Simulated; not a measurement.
# F6LiYbCs2, PBE: a self-consistent calculation at fixed positions

Program: an electronic-structure code (development build), plane waves with its own PAW datasets. The cell is a known structure type with other elements put in, at an estimated volume. It was generated, and needn't be a real material.

## Input

Lengths are in Å, energies in eV and positions fractional. Keys for the starting density, mixing and convergence are left out.

```yaml
crystal:
  lattice:
    - [0.0, 4.40336043, 4.40336043]
    - [4.40336043, 0.0, 4.40336043]
    - [4.40336043, 4.40336043, 0.0]
  atoms:
    - { symbol: F, position: [0.785, 0.215, 0.215] }
    - { symbol: F, position: [0.215, 0.785, 0.215] }
    - { symbol: F, position: [0.215, 0.785, 0.785] }
    - { symbol: F, position: [0.785, 0.215, 0.785] }
    - { symbol: F, position: [0.215, 0.215, 0.785] }
    - { symbol: F, position: [0.785, 0.785, 0.215] }
    - { symbol: Li, position: [0.5, 0.5, 0.5] }
    - { symbol: Yb, position: [0.0, 0.0, 0.0] }
    - { symbol: Cs, position: [0.25, 0.25, 0.25] }
    - { symbol: Cs, position: [0.75, 0.75, 0.75] }
kpoints:
  mp_grid: { grid: [4, 4, 4], shift: [0.0, 0.0, 0.0] }
magnetization:
  spin_polarized: true
scf:
  occupations: { method: cold, width: 0.0483 }
hamiltonian:
  pseudopotentials: { kind: paw }
  xc: pbe
basis:
  ecutwfc: 420
```

## Result

- Free energy: -30201.3150 eV per cell, -3020.1315 eV per atom (its zero depends on the PAW datasets)
- Energy extrapolated to zero smearing: -30201.3150 eV per cell
- Valence electrons: 87
- k-points at the start of the run: 36 (the crystal's symmetry wasn't imposed)
- Spin: collinear
- Total spin moment of the cell: about 1.0 μB

Electrons near each atom are the smooth valence density's integral over a sphere (radii in Å: F 0.96, Li 1.40, Yb 1.40, Cs 1.40). The spheres may overlap, only waves up to 11 Å⁻¹ are summed, and the values aren't ionic charges. The spin moments are the program's own, from other spheres that don't overlap.

| Atom | Electrons | Spin moment, μB |
|---|---|---|
| F 1 | 6.81 | 0.01 |
| F 2 | 6.81 | 0.01 |
| F 3 | 6.81 | 0.01 |
| F 4 | 6.81 | 0.01 |
| F 5 | 6.81 | 0.01 |
| F 6 | 6.81 | 0.01 |
| Li 7 | 2.25 | 0.00 |
| Yb 8 | 23.97 | 0.92 |
| Cs 9 | 6.71 | 0.00 |
| Cs 10 | 6.71 | 0.00 |

Long-wave Fourier components of the smooth valence density, as its integral over the cell times exp(-iG·r), in electrons:

| h k l | d, Å | Re | Im |
|---|---|---|---|
| 0 0 1 | 5.085 | 26.7 | 0.00 |
| 0 1 0 | 5.085 | 26.7 | 0.00 |
| 1 0 0 | 5.085 | 26.7 | 0.00 |
| 1 1 1 | 5.085 | 26.7 | 0.00 |
| 0 1 1 | 4.403 | 25.2 | 0.00 |
| 1 0 1 | 4.403 | 25.2 | 0.00 |
| 1 1 0 | 4.403 | 25.2 | 0.00 |
| 0 1 -1 | 3.114 | 15.8 | 0.00 |
| 1 0 -1 | 3.114 | 15.8 | 0.00 |
| 1 1 2 | 3.114 | 15.8 | 0.00 |
| 1 2 1 | 3.114 | 15.8 | 0.00 |
| 1 -1 0 | 3.114 | 15.8 | 0.00 |
| 2 1 1 | 3.114 | 15.8 | 0.00 |
| 0 1 2 | 2.655 | 11.7 | 0.00 |

This state isn't known to be the ground state.
